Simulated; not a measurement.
# Sr7O8, PBEsol: a self-consistent calculation at fixed positions

Program: an electronic-structure code (development build), plane waves with its own PAW datasets. The cell is a crystal's, with a point defect. It was generated, and needn't be a real material.

## Input

Lengths are in Å, energies in eV and positions fractional. Keys for the starting density, mixing and convergence are left out.

```yaml
crystal:
  lattice:
    - [0.0, 5.1932372, 5.1932372]
    - [5.1932372, 0.0, 5.1932372]
    - [5.1932372, 5.1932372, 0.0]
  atoms:
    - { symbol: Sr, position: [0.0, 0.0, 0.5] }
    - { symbol: Sr, position: [0.0, 0.5, 0.0] }
    - { symbol: Sr, position: [0.0, 0.5, 0.5] }
    - { symbol: Sr, position: [0.5, 0.0, 0.0] }
    - { symbol: Sr, position: [0.5, 0.0, 0.5] }
    - { symbol: Sr, position: [0.5, 0.5, 0.0] }
    - { symbol: Sr, position: [0.5, 0.5, 0.5] }
    - { symbol: O, position: [0.25, 0.25, 0.25] }
    - { symbol: O, position: [0.25, 0.25, 0.75], spin: 0.1667 }
    - { symbol: O, position: [0.25, 0.75, 0.25], spin: 0.1667 }
    - { symbol: O, position: [0.25, 0.75, 0.75], spin: 0.1667 }
    - { symbol: O, position: [0.75, 0.25, 0.25], spin: 0.1667 }
    - { symbol: O, position: [0.75, 0.25, 0.75], spin: 0.1667 }
    - { symbol: O, position: [0.75, 0.75, 0.25], spin: 0.1667 }
    - { symbol: O, position: [0.75, 0.75, 0.75] }
kpoints:
  mp_grid: { grid: [3, 3, 3], shift: [0.0, 0.0, 0.0] }
magnetization:
  spin_polarized: true
scf:
  occupations: { method: gaussian, width: 0.0146 }
hamiltonian:
  pseudopotentials: { kind: paw }
  xc: pbesol
basis:
  ecutwfc: 420
total_charge: -1
```

## Result

- Free energy: -28941.8158 eV per cell, -1929.4544 eV per atom (its zero depends on the PAW datasets)
- Energy extrapolated to zero smearing: -28941.8150 eV per cell
- Valence electrons: 119
- k-points at the start of the run: 4
- Spin: collinear
- Total spin moment of the cell: about 1.0 μB

Electrons near each atom are the smooth valence density's integral over a sphere (radii in Å: Sr 1.40, O 0.95). The spheres may overlap, only waves up to 11 Å⁻¹ are summed, and the values aren't ionic charges. The spin moments are the program's own, from other spheres that don't overlap.

| Atom | Electrons | Spin moment, μB |
|---|---|---|
| Sr 1 | 8.14 | 0.00 |
| Sr 2 | 8.14 | 0.00 |
| Sr 3 | 8.14 | 0.00 |
| Sr 4 | 8.14 | 0.00 |
| Sr 5 | 8.14 | 0.00 |
| Sr 6 | 8.14 | 0.00 |
| Sr 7 | 8.18 | 0.01 |
| O 8 | 5.61 | 0.00 |
| O 9 | 5.54 | 0.17 |
| O 10 | 5.54 | 0.17 |
| O 11 | 5.54 | 0.17 |
| O 12 | 5.54 | 0.17 |
| O 13 | 5.54 | 0.17 |
| O 14 | 5.54 | 0.17 |
| O 15 | 5.61 | 0.00 |

Long-wave Fourier components of the smooth valence density, as its integral over the cell times exp(-iG·r), in electrons:

| h k l | d, Å | Re | Im |
|---|---|---|---|
| 0 0 1 | 5.997 | -7.78 | 0.00 |
| 0 1 0 | 5.997 | -7.78 | 0.00 |
| 1 0 0 | 5.997 | -7.78 | 0.00 |
| 1 1 1 | 5.997 | -7.78 | 0.00 |
| 0 1 1 | 5.193 | -7.22 | 0.00 |
| 1 0 1 | 5.193 | -7.22 | 0.00 |
| 1 1 0 | 5.193 | -7.22 | 0.00 |
| 0 1 -1 | 3.672 | -5.66 | 0.00 |
| 1 0 -1 | 3.672 | -5.66 | 0.00 |
| 1 1 2 | 3.672 | -5.66 | 0.00 |
| 1 2 1 | 3.672 | -5.66 | 0.00 |
| 1 -1 0 | 3.672 | -5.66 | 0.00 |
| 2 1 1 | 3.672 | -5.66 | 0.00 |
| 0 1 2 | 3.132 | -4.84 | 0.00 |

This state isn't known to be the ground state.
